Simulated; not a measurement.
# Sn2Pb4, a composed functional: a self-consistent calculation at fixed positions

Program: an electronic-structure code (development build), plane waves with its own PAW datasets. The cell is a known structure type with other elements put in, at an estimated volume. It was generated, and needn't be a real material.

## Input

Lengths are in Å, energies in eV and positions fractional. Keys for the starting density, mixing and convergence are left out.

```yaml
crystal:
  lattice:
    - [0.0, 5.957229, 0.0]
    - [7.346899, -2.978614, 0.0]
    - [3.181066, 0.0, -6.790842]
  atoms:
    - { symbol: Sn, position: [0.818, 0.636, 0.631] }
    - { symbol: Sn, position: [0.182, 0.364, 0.369] }
    - { symbol: Pb, position: [0.145, 0.29, 0.895] }
    - { symbol: Pb, position: [0.855, 0.71, 0.105] }
    - { symbol: Pb, position: [0.524, 0.048, 0.743] }
    - { symbol: Pb, position: [0.476, 0.952, 0.257] }
kpoints:
  mp_grid: { grid: [4, 3, 3], shift: [0.0, 0.0, 0.5] }
magnetization:
  spin_polarized: false
scf:
  occupations: { method: gaussian, width: 0.1174 }
  lower_state_search: "off"
hamiltonian:
  pseudopotentials: { kind: paw }
  xc: { exchange: pbe, correlation: lda }
basis:
  ecutwfc: 420
```

## Result

- Free energy: -60174.6053 eV per cell, -10029.1009 eV per atom (its zero depends on the PAW datasets)
- Energy extrapolated to zero smearing: -60174.5883 eV per cell
- Valence electrons: 84
- k-points at the start of the run: 19
- Spin: not polarised

Electrons near each atom are the smooth valence density's integral over a sphere (radii in Å: Sn 1.40, Pb 1.40). The spheres may overlap, only waves up to 11 Å⁻¹ are summed, and the values aren't ionic charges.

| Atom | Electrons |
|---|---|
| Sn 1 | 11.98 |
| Sn 2 | 11.98 |
| Pb 3 | 11.86 |
| Pb 4 | 11.86 |
| Pb 5 | 11.85 |
| Pb 6 | 11.85 |

Long-wave Fourier components of the smooth valence density, as its integral over the cell times exp(-iG·r), in electrons:

| h k l | d, Å | Re | Im |
|---|---|---|---|
| 0 0 1 | 6.791 | 1.32 | 0.00 |
| 0 1 0 | 6.653 | 0.90 | 0.00 |
| 0 1 1 | 6.263 | 12.9 | 0.00 |
| 1 0 0 | 5.437 | 1.13 | 0.00 |
| 1 -1 0 | 5.437 | 1.14 | 0.00 |
| 1 0 1 | 4.656 | -2.52 | 0.00 |
| 1 -1 -1 | 4.656 | -2.51 | 0.00 |
| 0 1 -1 | 3.982 | -1.56 | 0.00 |
| 1 0 -1 | 3.925 | 11.2 | 0.00 |
| 1 -1 1 | 3.925 | 11.2 | 0.00 |
| 0 1 2 | 3.733 | 13.5 | 0.00 |
| 1 1 1 | 3.713 | 0.54 | 0.00 |
| 1 -2 -1 | 3.713 | 0.55 | 0.00 |
| 0 2 1 | 3.664 | 7.30 | 0.00 |

This state isn't known to be the ground state.
